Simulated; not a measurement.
# F3RbCaGa2H2Sr, BLYP: a self-consistent calculation at fixed positions

Program: an electronic-structure code (development build), plane waves with its own PAW datasets. The cell is a stack of two films. It was generated, and needn't be a real material.

## Input

Lengths are in Å, energies in eV and positions fractional. Keys for the starting density, mixing and convergence are left out.

```yaml
crystal:
  lattice:
    - [4.604367, -0.00814, -0.001314]
    - [0.007867, -4.454785, -0.001448]
    - [-0.002647, 0.003019, 9.341456]
  atoms:
    - { symbol: F, position: [0.119316, 0.774887, 0.118924] }
    - { symbol: F, position: [0.625705, 0.790272, 0.351983] }
    - { symbol: F, position: [0.613433, 0.287909, 0.121085] }
    - { symbol: Rb, position: [0.118943, 0.283003, 0.355802] }
    - { symbol: Ca, position: [0.626719, 0.782091, 0.119537] }
    - { symbol: Ga, position: [0.050658, 0.061719, 0.879121] }
    - { symbol: Ga, position: [0.117628, 0.070385, 0.598513] }
    - { symbol: H, position: [0.688516, 0.053466, 0.879482] }
    - { symbol: H, position: [0.484277, 0.049542, 0.59389] }
    - { symbol: Sr, position: [0.581693, 0.55922, 0.740099] }
kpoints:
  mp_grid: { grid: [4, 4, 2], shift: [0.0, 0.0, 0.5] }
magnetization:
  spin_polarized: false
scf:
  occupations: { method: fermi_dirac, width: 0.0273 }
  lower_state_search: "off"
hamiltonian:
  pseudopotentials: { kind: paw }
  xc: blyp
basis:
  ecutwfc: 420
```

## Result

- Free energy: -18715.5436 eV per cell, -1871.5544 eV per atom (its zero depends on the PAW datasets)
- Energy extrapolated to zero smearing: -18715.5405 eV per cell
- Valence electrons: 78
- k-points at the start of the run: 16
- Spin: not polarised

Electrons near each atom are the smooth valence density's integral over a sphere (radii in Å: F 0.96, Rb 1.40, Ca 1.40, Ga 1.40, H 0.66, Sr 1.40). The spheres may overlap, only waves up to 11 Å⁻¹ are summed, and the values aren't ionic charges.

| Atom | Electrons |
|---|---|
| F 1 | 6.69 |
| F 2 | 6.67 |
| F 3 | 6.71 |
| Rb 4 | 7.52 |
| Ca 5 | 8.64 |
| Ga 6 | 11.95 |
| Ga 7 | 12.11 |
| H 8 | 0.70 |
| H 9 | 0.68 |
| Sr 10 | 7.98 |

Long-wave Fourier components of the smooth valence density, as its integral over the cell times exp(-iG·r), in electrons:

| h k l | d, Å | Re | Im |
|---|---|---|---|
| 0 0 1 | 9.341 | 5.82 | -1.69 |
| 0 0 2 | 4.671 | -4.40 | -8.36 |
| 1 0 0 | 4.604 | 6.03 | -1.24 |
| 0 1 0 | 4.455 | 16.6 | 0.68 |
| 1 0 -1 | 4.131 | -8.70 | -2.20 |
| 1 0 1 | 4.129 | 4.88 | 16.1 |
| 0 1 -1 | 4.022 | -8.64 | -1.09 |
| 0 1 1 | 4.020 | 8.57 | 11.9 |
| 1 0 -2 | 3.280 | 7.27 | -11.9 |
| 1 0 2 | 3.278 | 6.70 | 2.08 |
| 0 1 -2 | 3.225 | 3.27 | -4.49 |
| 0 1 2 | 3.223 | 12.9 | -2.33 |
| 1 1 0 | 3.207 | 8.41 | -19.4 |
| 1 -1 0 | 3.196 | 24.6 | 1.40 |

This state isn't known to be the ground state.
